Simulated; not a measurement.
# Bi2YIO4, PBE: a self-consistent calculation at fixed positions

Program: an electronic-structure code (development build), plane waves with its own PAW datasets. The cell matches entry 1526549 of the Crystallography Open Database, at 1.001 times its volume per atom.

## Input

Lengths are in Å, energies in eV and positions fractional. Keys for the starting density, mixing and convergence are left out.

```yaml
crystal:
  lattice:
    - [3.898487, 0.0, 0.0]
    - [0.0, 3.898487, 0.0]
    - [0.0, 0.0, 9.553928]
  atoms:
    - { symbol: Bi, position: [0.5, 0.5, 0.7414] }
    - { symbol: Bi, position: [0.5, 0.5, 0.2586] }
    - { symbol: "Y", position: [0.0, 0.0, 0.0] }
    - { symbol: I, position: [0.0, 0.0, 0.5] }
    - { symbol: O, position: [0.5, 0.0, 0.858] }
    - { symbol: O, position: [0.0, 0.5, 0.858] }
    - { symbol: O, position: [0.5, 0.0, 0.142] }
    - { symbol: O, position: [0.0, 0.5, 0.142] }
kpoints:
  mp_grid: { grid: [5, 5, 2], shift: [0.0, 0.0, 0.5] }
magnetization:
  spin_polarized: false
scf:
  occupations: { method: fermi_dirac }
  lower_state_search: "off"
hamiltonian:
  pseudopotentials: { kind: paw }
  xc: pbe
basis:
  ecutwfc: 420
```

## Result

- Free energy: -38429.7570 eV per cell, -4803.7196 eV per atom (its zero depends on the PAW datasets)
- Energy extrapolated to zero smearing: -38429.7569 eV per cell
- Valence electrons: 82
- k-points at the start of the run: 6
- Spin: not polarised

Electrons near each atom are the smooth valence density's integral over a sphere (radii in Å: Bi 1.40, Y 1.40, I 1.40, O 0.95). The spheres may overlap, only waves up to 11 Å⁻¹ are summed, and the values aren't ionic charges.

| Atom | Electrons |
|---|---|
| Bi 1 | 12.73 |
| Bi 2 | 12.73 |
| Y 3 | 8.93 |
| I 4 | 15.13 |
| O 5 | 5.70 |
| O 6 | 5.70 |
| O 7 | 5.70 |
| O 8 | 5.70 |

Long-wave Fourier components of the smooth valence density, as the integral over the cell of the density times exp(-iG·r), in electrons:

| h k l | d, Å | Re | Im |
|---|---|---|---|
| 0 0 1 | 9.554 | 7.19 | 0.00 |
| 0 0 2 | 4.777 | -5.35 | 0.00 |
| 0 1 0 | 3.898 | -0.52 | 0.00 |
| 1 0 0 | 3.898 | -0.52 | 0.00 |
| 0 1 1 | 3.610 | -4.20 | 0.00 |
| 0 1 -1 | 3.610 | -4.20 | 0.00 |
| 1 0 1 | 3.610 | -4.20 | 0.00 |
| 1 0 -1 | 3.610 | -4.20 | 0.00 |
| 0 0 3 | 3.185 | -19.1 | 0.00 |
| 0 1 2 | 3.020 | 31.2 | 0.00 |
| 0 1 -2 | 3.020 | 31.2 | 0.00 |
| 1 0 2 | 3.020 | 31.2 | 0.00 |
| 1 0 -2 | 3.020 | 31.2 | 0.00 |
| 1 1 0 | 2.757 | 11.3 | 0.00 |

This state isn't known to be the ground state.
